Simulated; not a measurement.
# O6Li4Sn2, r2SCAN: a self-consistent calculation at fixed positions

Program: an electronic-structure code (development build), plane waves with its own PAW datasets. The cell is a known structure type with other elements put in, at an estimated volume. It was generated, and needn't be a real material.

## Input

Lengths are in Å, energies in eV and positions fractional. Keys for the starting density, mixing and convergence are left out.

```yaml
crystal:
  lattice:
    - [0.0, 5.702648, 0.0]
    - [4.946875, -2.851324, 0.0]
    - [0.0, 0.0, -4.94159]
  atoms:
    - { symbol: O, position: [0.462, 0.282, 0.55] }
    - { symbol: O, position: [0.538, 0.718, 0.05] }
    - { symbol: O, position: [0.18, 0.718, 0.55] }
    - { symbol: O, position: [0.82, 0.282, 0.05] }
    - { symbol: O, position: [0.1, 0.0, 0.14] }
    - { symbol: O, position: [0.9, 0.0, 0.64] }
    - { symbol: Li, position: [0.48, 0.32, 0.0] }
    - { symbol: Li, position: [0.52, 0.68, 0.5] }
    - { symbol: Li, position: [0.16, 0.68, 0.0] }
    - { symbol: Li, position: [0.84, 0.32, 0.5] }
    - { symbol: Sn, position: [0.164, 0.0, 0.463] }
    - { symbol: Sn, position: [0.836, 0.0, 0.963] }
kpoints:
  mp_grid: { grid: [4, 4, 4], shift: [0.0, 0.0, 0.5] }
magnetization:
  spin_polarized: false
scf:
  occupations: { method: fermi_dirac, width: 0.0228 }
  lower_state_search: "off"
hamiltonian:
  pseudopotentials: { kind: paw }
  xc: r2scan
basis:
  ecutwfc: 500
```

## Result

- Free energy: -16304.8438 eV per cell, -1358.7370 eV per atom (its zero depends on the PAW datasets)
- Energy extrapolated to zero smearing: -16304.8438 eV per cell
- Valence electrons: 76
- k-points at the start of the run: 14
- Spin: not polarised

Electrons near each atom are the smooth valence density's integral over a sphere (radii in Å: O 0.95, Li 1.40, Sn 1.40). The spheres may overlap, only waves up to 11 Å⁻¹ are summed, and the values aren't ionic charges.

| Atom | Electrons |
|---|---|
| O 1 | 5.90 |
| O 2 | 5.90 |
| O 3 | 5.90 |
| O 4 | 5.90 |
| O 5 | 6.27 |
| O 6 | 6.27 |
| Li 7 | 2.94 |
| Li 8 | 2.94 |
| Li 9 | 2.94 |
| Li 10 | 2.94 |
| Sn 11 | 15.48 |
| Sn 12 | 15.48 |

Long-wave Fourier components of the smooth valence density, as the integral over the cell of the density times exp(-iG·r), in electrons:

| h k l | d, Å | Re | Im |
|---|---|---|---|
| 0 1 0 | 4.947 | 24.2 | 0.00 |
| 1 0 0 | 4.941 | 11.8 | 0.00 |
| 1 -1 0 | 4.941 | 11.8 | 0.00 |
| 1 0 1 | 3.494 | -4.50 | 18.4 |
| 1 0 -1 | 3.494 | 4.50 | 18.4 |
| 1 -1 1 | 3.494 | -4.50 | 18.4 |
| 1 -1 -1 | 3.494 | 4.50 | 18.4 |
| 1 1 0 | 2.855 | 25.3 | 0.00 |
| 1 -2 0 | 2.855 | 25.3 | 0.00 |
| 2 -1 0 | 2.851 | -20.4 | 0.00 |
| 0 2 0 | 2.473 | 2.76 | 0.00 |
| 1 1 1 | 2.472 | -10.3 | 2.35 |
| 1 1 -1 | 2.472 | 10.3 | 2.35 |
| 1 -2 1 | 2.472 | -10.3 | 2.35 |

This state isn't known to be the ground state.
